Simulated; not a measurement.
# B2V3Hf, a composed functional: a self-consistent calculation at fixed positions

Program: an electronic-structure code (development build), plane waves with its own PAW datasets. The cell is a known structure type with other elements put in, at an estimated volume. It was generated, and needn't be a real material.

## Input

Lengths are in Å, energies in eV and positions fractional. Keys for the starting density, mixing and convergence are left out.

```yaml
crystal:
  lattice:
    - [2.54876192, 4.41458122, 0.0]
    - [-2.54876192, 4.41458122, 0.0]
    - [0.0, 0.0, 3.19753691]
  atoms:
    - { symbol: B, position: [0.3333, 0.3334, 0.0] }
    - { symbol: B, position: [0.6666, 0.6667, 0.0] }
    - { symbol: V, position: [0.5, 0.5, 0.5], spin: 2.0 }
    - { symbol: V, position: [0.5, 0.0, 0.5], spin: -2.0 }
    - { symbol: V, position: [0.0, 0.5, 0.5], spin: 2.0 }
    - { symbol: Hf, position: [0.0, 0.0, 0.0] }
kpoints:
  mp_grid: { grid: [4, 4, 6], shift: [0, 0, 0] }
magnetization:
  spin_polarized: true
scf:
  occupations: { method: fermi_dirac, width: 0.1032 }
hamiltonian:
  pseudopotentials: { kind: paw }
  xc: { preset: r2scan0, exx: 0.17 }
basis:
  ecutwfc: 500
```

## Result

- Free energy: -24791.9951 eV per cell, -4131.9992 eV per atom (its zero depends on the PAW datasets)
- Energy extrapolated to zero smearing: -24791.9737 eV per cell
- Valence electrons: 71
- k-points at the start of the run: 40
- Spin: collinear
- Total spin moment of the cell: about 0.4 μB

Electrons near each atom are the smooth valence density's integral over a sphere (radii in Å: B 1.15, V 1.40, Hf 1.40). The spheres may overlap, only waves up to 11 Å⁻¹ are summed, and the values aren't ionic charges. The spin moments are the program's own, from other spheres that don't overlap.

| Atom | Electrons | Spin moment, μB |
|---|---|---|
| B 1 | 3.15 | -0.02 |
| B 2 | 3.15 | -0.02 |
| V 3 | 12.83 | 0.36 |
| V 4 | 12.83 | -0.45 |
| V 5 | 12.83 | 0.36 |
| Hf 6 | 23.92 | 0.05 |

Long-wave Fourier components of the smooth valence density, as its integral over the cell times exp(-iG·r), in electrons:

| h k l | d, Å | Re | Im |
|---|---|---|---|
| 0 1 0 | 4.415 | 8.63 | 0.00 |
| 1 0 0 | 4.415 | 8.62 | 0.00 |
| 1 1 0 | 4.415 | 8.63 | 0.00 |
| 0 0 1 | 3.197 | -5.25 | 0.00 |
| 0 1 1 | 2.590 | 21.8 | 0.00 |
| 0 1 -1 | 2.590 | 21.8 | 0.00 |
| 1 0 1 | 2.590 | 21.8 | 0.00 |
| 1 0 -1 | 2.590 | 21.8 | 0.00 |
| 1 1 1 | 2.590 | 21.8 | 0.00 |
| 1 1 -1 | 2.590 | 21.8 | 0.00 |
| 1 -1 0 | 2.549 | 10.4 | 0.00 |
| 1 2 0 | 2.549 | 10.4 | 0.00 |
| 2 1 0 | 2.549 | 10.4 | 0.00 |
| 0 2 0 | 2.207 | 31.4 | 0.00 |

This state isn't known to be the ground state.
